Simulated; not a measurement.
# Cr2Sb6, LDA with spin-orbit coupling: a self-consistent calculation at fixed positions

Program: an electronic-structure code (development build), plane waves with its own PAW datasets. The cell is a known structure type with other elements put in, then strained and with its atoms displaced. It was generated, and needn't be a real material.

## Input

Lengths are in Å, energies in eV and positions fractional. Keys for the starting density, mixing and convergence are left out.

```yaml
crystal:
  lattice:
    - [3.102508, 5.261042, -0.001613]
    - [-3.003735, 5.204016, -0.026352]
    - [-0.009599, -3.503575, 5.674746]
  atoms:
    - { symbol: Cr, position: [0.021405, 0.014686, 0.006055], spin: 3, spin_axis: [-0.00144, -0.52534, 0.85089] }
    - { symbol: Cr, position: [0.513959, 0.51259, 0.539807], spin: -3, spin_axis: [-0.00144, -0.52534, 0.85089] }
    - { symbol: Sb, position: [0.923581, 0.547649, 0.768463] }
    - { symbol: Sb, position: [0.265698, 0.91928, 0.77845] }
    - { symbol: Sb, position: [0.575024, 0.274811, 0.750869] }
    - { symbol: Sb, position: [0.078727, 0.392468, 0.24937] }
    - { symbol: Sb, position: [0.744717, 0.103574, 0.252008] }
    - { symbol: Sb, position: [0.384324, 0.759832, 0.235737] }
kpoints:
  mp_grid: { grid: [4, 4, 3], shift: [0.0, 0.5, 0.5] }
magnetization:
  noncollinear: true
  spin_orbit: true
scf:
  occupations: { method: fermi_dirac }
hamiltonian:
  pseudopotentials: { kind: paw_fr }
  xc: lda
basis:
  ecutwfc: 420
```

## Result

- Free energy: -44670.3278 eV per cell, -5583.7910 eV per atom (its zero depends on the PAW datasets)
- Energy extrapolated to zero smearing: -44670.2022 eV per cell
- Valence electrons: 118
- k-points at the start of the run: 48
- Spin: spinor wavefunctions, with every site's spin moment under 0.01 μB

Electrons near each atom are the smooth valence density's integral over a sphere (radii in Å: Cr 1.40, Sb 1.40). The spheres may overlap, only waves up to 11 Å⁻¹ are summed, and the values aren't ionic charges.

| Atom | Electrons |
|---|---|
| Cr 1 | 14.44 |
| Cr 2 | 14.26 |
| Sb 3 | 13.22 |
| Sb 4 | 13.34 |
| Sb 5 | 13.31 |
| Sb 6 | 13.33 |
| Sb 7 | 13.13 |
| Sb 8 | 13.22 |

Long-wave Fourier components of the smooth valence density, as its integral over the cell times exp(-iG·r), in electrons:

| h k l | d, Å | Re | Im |
|---|---|---|---|
| 0 0 1 | 5.665 | 5.17 | 2.40 |
| 1 0 0 | 5.081 | -0.10 | -3.21 |
| 1 1 -1 | 5.008 | -1.61 | -3.93 |
| 0 1 0 | 4.986 | -1.90 | -5.43 |
| 1 0 -1 | 4.498 | 24.1 | 0.91 |
| 0 1 -1 | 4.474 | 23.7 | 7.43 |
| 1 1 0 | 4.444 | 25.2 | -9.57 |
| 1 0 1 | 3.326 | 19.0 | -9.16 |
| 1 1 -2 | 3.307 | 15.8 | 6.95 |
| 0 1 1 | 3.282 | 19.7 | -5.71 |
| 2 1 -1 | 3.053 | -5.96 | -5.62 |
| 1 -1 0 | 3.053 | -10.6 | -1.23 |
| 1 2 -1 | 3.004 | -5.43 | -3.70 |
| 0 1 -2 | 2.863 | 2.81 | -0.53 |

This state isn't known to be the ground state.
